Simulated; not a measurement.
# Sc5Pd4Si6, PBE: a self-consistent calculation at fixed positions

Program: an electronic-structure code (development build), plane waves with its own PAW datasets. The cell is strained, with displaced atoms. It was generated, and needn't be a real material.

## Input

Lengths are in Å, energies in eV and positions fractional. Keys for the starting density, mixing and convergence are left out.

```yaml
crystal:
  lattice:
    - [-1.981207, 4.607645, 6.649211]
    - [4.037506, 0.033976, -0.001732]
    - [2.062029, 4.73355, -6.715298]
  atoms:
    - { symbol: Sc, position: [0.985917, 0.985498, 0.991195] }
    - { symbol: Sc, position: [0.294836, 0.217275, 0.735571] }
    - { symbol: Sc, position: [0.741193, 0.7259, 0.266238] }
    - { symbol: Sc, position: [0.675504, 0.526456, 0.664204] }
    - { symbol: Sc, position: [0.351567, 0.516015, 0.342744] }
    - { symbol: Pd, position: [0.423659, 0.167846, 0.098258] }
    - { symbol: Pd, position: [0.881848, 0.176957, 0.569422] }
    - { symbol: Pd, position: [0.58438, 0.840089, 0.895408] }
    - { symbol: Pd, position: [0.118068, 0.81003, 0.444972] }
    - { symbol: Si, position: [0.733917, 0.320797, 0.022675] }
    - { symbol: Si, position: [0.966202, 0.350345, 0.277945] }
    - { symbol: Si, position: [0.26219, 0.626097, 0.97797] }
    - { symbol: Si, position: [0.038757, 0.64856, 0.724548] }
    - { symbol: Si, position: [0.403264, 0.928645, 0.584205] }
    - { symbol: Si, position: [0.591101, 0.057872, 0.418131] }
kpoints:
  mp_grid: { grid: [3, 5, 3], shift: [0.5, 0.5, 0.5] }
magnetization:
  spin_polarized: false
scf:
  occupations: { method: fermi_dirac }
  lower_state_search: "off"
hamiltonian:
  pseudopotentials: { kind: paw }
  xc: pbe
basis:
  ecutwfc: 420
```

## Result

- Free energy: -42398.0106 eV per cell, -2826.5340 eV per atom (its zero depends on the PAW datasets)
- Energy extrapolated to zero smearing: -42397.9330 eV per cell
- Valence electrons: 151
- k-points at the start of the run: 23
- Spin: not polarised

Electrons near each atom are the smooth valence density's integral over a sphere (radii in Å: Sc 1.40, Pd 1.40, Si 1.40). The spheres may overlap, only waves up to 11 Å⁻¹ are summed, and the values aren't ionic charges.

| Atom | Electrons |
|---|---|
| Sc 1 | 9.36 |
| Sc 2 | 9.72 |
| Sc 3 | 9.67 |
| Sc 4 | 9.67 |
| Sc 5 | 9.66 |
| Pd 6 | 17.49 |
| Pd 7 | 17.58 |
| Pd 8 | 17.56 |
| Pd 9 | 17.61 |
| Si 10 | 3.74 |
| Si 11 | 3.60 |
| Si 12 | 3.67 |
| Si 13 | 3.66 |
| Si 14 | 4.02 |
| Si 15 | 3.90 |

Long-wave Fourier components of the smooth valence density, as its integral over the cell times exp(-iG·r), in electrons:

| h k l | d, Å | Re | Im |
|---|---|---|---|
| 0 0 1 | 7.705 | -6.91 | 2.77 |
| 1 0 0 | 7.605 | -8.12 | 2.68 |
| 1 0 -1 | 6.681 | -18.1 | 1.14 |
| 1 0 1 | 4.670 | -34.3 | 1.48 |
| 1 0 -2 | 4.042 | 7.30 | -0.68 |
| 2 0 -1 | 3.999 | 6.70 | 1.24 |
| 1 -1 -1 | 3.865 | 20.0 | -0.13 |
| 0 1 0 | 3.864 | 17.2 | 2.67 |
| 0 0 2 | 3.853 | 15.3 | -0.13 |
| 2 0 0 | 3.803 | 4.64 | 4.87 |
| 0 1 1 | 3.729 | 17.5 | 1.98 |
| 1 -1 0 | 3.683 | 11.2 | -2.94 |
| 2 0 -2 | 3.340 | -6.84 | -3.98 |
| 1 -1 -2 | 3.265 | 2.95 | 1.61 |

This state isn't known to be the ground state.
